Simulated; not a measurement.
# Te2Pd2, PBEsol with spin-orbit coupling: a self-consistent calculation at fixed positions

Program: an electronic-structure code (development build), plane waves with its own PAW datasets. The cell is strained, with displaced atoms. It was generated, and needn't be a real material.

## Input

Lengths are in Å, energies in eV and positions fractional. Keys for the starting density, mixing and convergence are left out.

```yaml
crystal:
  lattice:
    - [4.065056, 0.064145, 0.006903]
    - [-1.976976, 3.474069, 0.001267]
    - [0.009472, 0.007477, 5.838579]
  atoms:
    - { symbol: Te, position: [0.304766, 0.615721, 0.24166] }
    - { symbol: Te, position: [0.670215, 0.315253, 0.761086] }
    - { symbol: Pd, position: [0.047854, 0.034172, 0.00022], spin: 1, spin_axis: [0.00162, 0.00128, 1.0] }
    - { symbol: Pd, position: [0.01009, 0.941104, 0.496983], spin: 1, spin_axis: [0.00162, 0.00128, 1.0] }
kpoints:
  mp_grid: { grid: [5, 5, 3], shift: [0.5, 0.0, 0.0] }
magnetization:
  noncollinear: true
  spin_orbit: true
scf:
  occupations: { method: fermi_dirac }
hamiltonian:
  pseudopotentials: { kind: paw_fr }
  xc: pbesol
basis:
  ecutwfc: 420
```

## Result

- Free energy: -27626.8241 eV per cell, -6906.7060 eV per atom (its zero depends on the PAW datasets)
- Energy extrapolated to zero smearing: -27626.7865 eV per cell
- Valence electrons: 68
- k-points at the start of the run: 75
- Spin: spinor wavefunctions, with every site's spin moment under 0.01 μB

Electrons near each atom are the smooth valence density's integral over a sphere (radii in Å: Te 1.40, Pd 1.40). The spheres may overlap, only waves up to 11 Å⁻¹ are summed, and the values aren't ionic charges.

| Atom | Electrons |
|---|---|
| Te 1 | 14.20 |
| Te 2 | 14.15 |
| Pd 3 | 17.51 |
| Pd 4 | 17.37 |

Long-wave Fourier components of the smooth valence density, as its integral over the cell times exp(-iG·r), in electrons:

| h k l | d, Å | Re | Im |
|---|---|---|---|
| 0 0 1 | 5.838 | 1.64 | -0.34 |
| 1 0 0 | 3.565 | 16.8 | -5.41 |
| 0 1 0 | 3.505 | 12.7 | -0.74 |
| 1 -1 0 | 3.468 | 14.2 | -5.08 |
| 1 0 1 | 3.048 | -18.2 | -4.23 |
| 1 0 -1 | 3.037 | 16.1 | -1.06 |
| 0 1 1 | 3.008 | 14.8 | -3.98 |
| 0 1 -1 | 3.002 | -14.9 | -10.0 |
| 1 -1 1 | 2.984 | 16.3 | 1.40 |
| 1 -1 -1 | 2.980 | -15.4 | 6.27 |
| 0 0 2 | 2.919 | 4.70 | 0.71 |
| 1 0 2 | 2.263 | 21.2 | -2.62 |
| 1 0 -2 | 2.254 | 24.2 | -2.79 |
| 0 1 2 | 2.246 | 25.7 | 3.41 |

This state isn't known to be the ground state.
